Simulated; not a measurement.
# YH2, PBE: a self-consistent calculation at fixed positions

Program: an electronic-structure code (development build), plane waves with its own PAW datasets. The cell is a known structure type with other elements put in, then strained and with its atoms displaced. It was generated, and needn't be a real material.

## Input

Lengths are in Å, energies in eV and positions fractional. Keys for the starting density, mixing and convergence are left out.

```yaml
crystal:
  lattice:
    - [-2.003562, 2.034257, 2.446998]
    - [2.016718, -2.051597, 2.471856]
    - [1.972812, 2.020847, -2.461132]
  atoms:
    - { symbol: "Y", position: [0.012817, 0.919739, 0.021539] }
    - { symbol: H, position: [0.711455, 0.18261, 0.439799] }
    - { symbol: H, position: [0.229285, 0.655777, 0.452037] }
kpoints:
  mp_grid: { grid: [6, 6, 6], shift: [0.5, 0.5, 0.5] }
magnetization:
  spin_polarized: false
scf:
  occupations: { method: fermi_dirac, width: 0.0164 }
  lower_state_search: "off"
hamiltonian:
  pseudopotentials: { kind: paw }
  xc: pbe
basis:
  ecutwfc: 420
```

## Result

- Free energy: -3882.1897 eV per cell, -1294.0632 eV per atom (its zero depends on the PAW datasets)
- Energy extrapolated to zero smearing: -3882.1893 eV per cell
- Valence electrons: 13
- k-points at the start of the run: 108
- Spin: not polarised

Electrons near each atom are the smooth valence density's integral over a sphere (radii in Å: Y 1.40, H 0.66). The spheres may overlap, only waves up to 11 Å⁻¹ are summed, and the values aren't ionic charges.

| Atom | Electrons |
|---|---|
| Y 1 | 8.80 |
| H 2 | 0.67 |
| H 3 | 0.66 |

Long-wave Fourier components of the smooth valence density, as the integral over the cell of the density times exp(-iG·r), in electrons:

| h k l | d, Å | Re | Im |
|---|---|---|---|
| 0 1 -1 | 3.139 | 4.56 | 3.29 |
| 1 0 0 | 3.118 | 5.29 | -0.45 |
| 0 1 0 | 3.106 | 4.60 | 2.53 |
| 1 0 -1 | 3.090 | 5.38 | 0.29 |
| 1 -1 0 | 2.866 | 2.78 | -2.31 |
| 0 0 1 | 2.822 | 3.51 | -1.16 |
| 1 1 -1 | 2.459 | 2.30 | 1.75 |
| 1 -1 1 | 2.027 | 3.20 | -1.92 |
| 1 -1 -1 | 1.995 | 3.32 | -1.83 |
| 0 2 -1 | 1.874 | 1.69 | 2.80 |
| 2 0 -1 | 1.858 | 3.28 | -0.02 |
| 1 1 -2 | 1.855 | 2.71 | 1.57 |
| 1 1 0 | 1.853 | 2.84 | 1.55 |
| 1 -2 1 | 1.710 | 0.54 | -1.77 |

This state isn't known to be the ground state.
